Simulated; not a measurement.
# BiKF6Cs2, PBE: a self-consistent calculation at fixed positions

Program: an electronic-structure code (development build), plane waves with its own PAW datasets. The cell is a slab in vacuum. It was generated, and needn't be a real material.

## Input

Lengths are in Å, energies in eV and positions fractional. Keys for the starting density, mixing and convergence are left out.

```yaml
crystal:
  lattice:
    - [6.846159, 0.0, 0.0]
    - [3.485434, 6.098493, 0.0]
    - [0.0, 0.0, 21.64412519]
  atoms:
    - { symbol: Bi, position: [0.254299, 0.207724, 0.53617766] }
    - { symbol: K, position: [0.545132, 0.566334, 0.39271627] }
    - { symbol: F, position: [0.500192, 0.072481, 0.60728374] }
    - { symbol: F, position: [0.382864, 0.365105, 0.48513979] }
    - { symbol: F, position: [0.870169, 0.400468, 0.48005873] }
    - { symbol: F, position: [0.030795, 0.052773, 0.60143458] }
    - { symbol: F, position: [0.06495, 0.533452, 0.59603276] }
    - { symbol: F, position: [0.382815, 0.887494, 0.48145755] }
    - { symbol: Cs, position: [0.553096, 0.549463, 0.59953449] }
    - { symbol: Cs, position: [0.882161, 0.868518, 0.48241766] }
kpoints:
  mp_grid: { grid: [3, 3, 1], shift: [0.0, 0.0, 0.0] }
magnetization:
  spin_polarized: false
scf:
  occupations: { method: fermi_dirac }
  lower_state_search: "off"
hamiltonian:
  pseudopotentials: { kind: paw }
  xc: pbe
efield:
  axis: 3
  dipole_correction: true
basis:
  ecutwfc: 420
```

## Result

- Free energy: -30132.4496 eV per cell, -3013.2450 eV per atom (its zero depends on the PAW datasets)
- Energy extrapolated to zero smearing: -30132.4160 eV per cell
- Valence electrons: 84
- k-points at the start of the run: 5
- Spin: not polarised

Electrons near each atom are the smooth valence density's integral over a sphere (radii in Å: Bi 1.40, K 1.40, F 0.96, Cs 1.40). The spheres may overlap, only waves up to 11 Å⁻¹ are summed, and the values aren't ionic charges.

| Atom | Electrons |
|---|---|
| Bi 1 | 12.67 |
| K 2 | 7.79 |
| F 3 | 6.65 |
| F 4 | 6.72 |
| F 5 | 6.64 |
| F 6 | 6.58 |
| F 7 | 6.62 |
| F 8 | 6.67 |
| Cs 9 | 6.67 |
| Cs 10 | 6.66 |

Long-wave Fourier components of the smooth valence density, as its integral over the cell times exp(-iG·r), in electrons:

| h k l | d, Å | Re | Im |
|---|---|---|---|
| 0 0 1 | 21.644 | -74.8 | 12.4 |
| 0 0 2 | 10.822 | 51.4 | -19.5 |
| 0 0 3 | 7.215 | -23.9 | 18.1 |
| 0 1 0 | 6.098 | -4.26 | -10.4 |
| 1 1 0 | 5.996 | -8.45 | -8.33 |
| 1 0 0 | 5.944 | -7.70 | -11.6 |
| 0 1 1 | 5.870 | 8.84 | 15.5 |
| 0 1 -1 | 5.870 | -2.55 | 5.02 |
| 1 1 1 | 5.778 | 6.66 | 0.88 |
| 1 1 -1 | 5.778 | 11.6 | 13.4 |
| 1 0 1 | 5.732 | 11.1 | 15.5 |
| 1 0 -1 | 5.732 | 0.80 | 7.31 |
| 0 0 4 | 5.411 | 2.86 | -9.20 |
| 0 1 2 | 5.313 | -10.0 | -17.8 |

This state isn't known to be the ground state.
